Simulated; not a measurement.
# Mn2O2, PBE +U: a self-consistent calculation at fixed positions

Program: an electronic-structure code (development build), plane waves with its own PAW datasets. The cell is a known structure type with other elements put in, at an estimated volume. It was generated, and needn't be a real material.

## Input

Lengths are in Å, energies in eV and positions fractional. Keys for the starting density, mixing and convergence are left out.

```yaml
crystal:
  lattice:
    - [4.54078937, 2.27039469, 2.27039469]
    - [2.27039469, 4.54078937, 2.27039469]
    - [2.27039469, 2.27039469, 4.54078937]
  atoms:
    - { symbol: Mn, position: [0.0, 0.0, 0.0], spin: 5.0 }
    - { symbol: Mn, position: [0.5, 0.5, 0.5], spin: -5.0 }
    - { symbol: O, position: [0.25, 0.25, 0.25] }
    - { symbol: O, position: [0.75, 0.75, 0.75] }
kpoints:
  mp_grid: { grid: [7, 7, 7], shift: [0.0, 0.0, 0.0] }
magnetization:
  spin_polarized: true
scf:
  occupations: { method: fermi_dirac }
hamiltonian:
  pseudopotentials: { kind: paw }
  xc: pbe
  hubbard:
    projectors: all-electron-ortho-atomic
    sites: [{ species: Mn, l: d, u_eff: 1.64 }]
basis:
  ecutwfc: 420
```

## Result

- Free energy: -8931.9364 eV per cell, -2232.9841 eV per atom (its zero depends on the PAW datasets)
- Energy extrapolated to zero smearing: -8931.9363 eV per cell
- Valence electrons: 42
- k-points at the start of the run: 44
- Spin: collinear
- Total spin moment of the cell: about 0.0 μB

Electrons near each atom are the smooth valence density's integral over a sphere (radii in Å: Mn 1.40, O 0.95). The spheres may overlap, only waves up to 11 Å⁻¹ are summed, and the values aren't ionic charges. The spin moments are the program's own, from other spheres that don't overlap.

| Atom | Electrons | Spin moment, μB |
|---|---|---|
| Mn 1 | 14.02 | 4.22 |
| Mn 2 | 14.02 | -4.22 |
| O 3 | 5.64 | 0.00 |
| O 4 | 5.64 | 0.00 |

Long-wave Fourier components of the smooth valence density, as its integral over the cell times exp(-iG·r), in electrons:

| h k l | d, Å | Re | Im |
|---|---|---|---|
| 2 2 2 | 2.622 | 10.9 | 0.00 |
| 0 1 1 | 2.622 | 10.8 | 0.00 |
| 1 0 1 | 2.622 | 10.8 | 0.00 |
| 1 1 0 | 2.622 | 10.8 | 0.00 |
| 1 2 1 | 2.270 | 24.1 | 0.00 |
| 1 1 2 | 2.270 | 24.1 | 0.00 |
| 2 1 1 | 2.270 | 24.1 | 0.00 |
| 2 3 3 | 1.605 | 15.8 | 0.00 |
| 3 3 2 | 1.605 | 15.8 | 0.00 |
| 3 2 3 | 1.605 | 15.8 | 0.00 |
| 0 1 -1 | 1.605 | 15.8 | 0.00 |
| 1 0 -1 | 1.605 | 15.8 | 0.00 |
| 1 -1 0 | 1.605 | 15.8 | 0.00 |
| 3 3 4 | 1.369 | 6.33 | 0.00 |

This state isn't known to be the ground state.
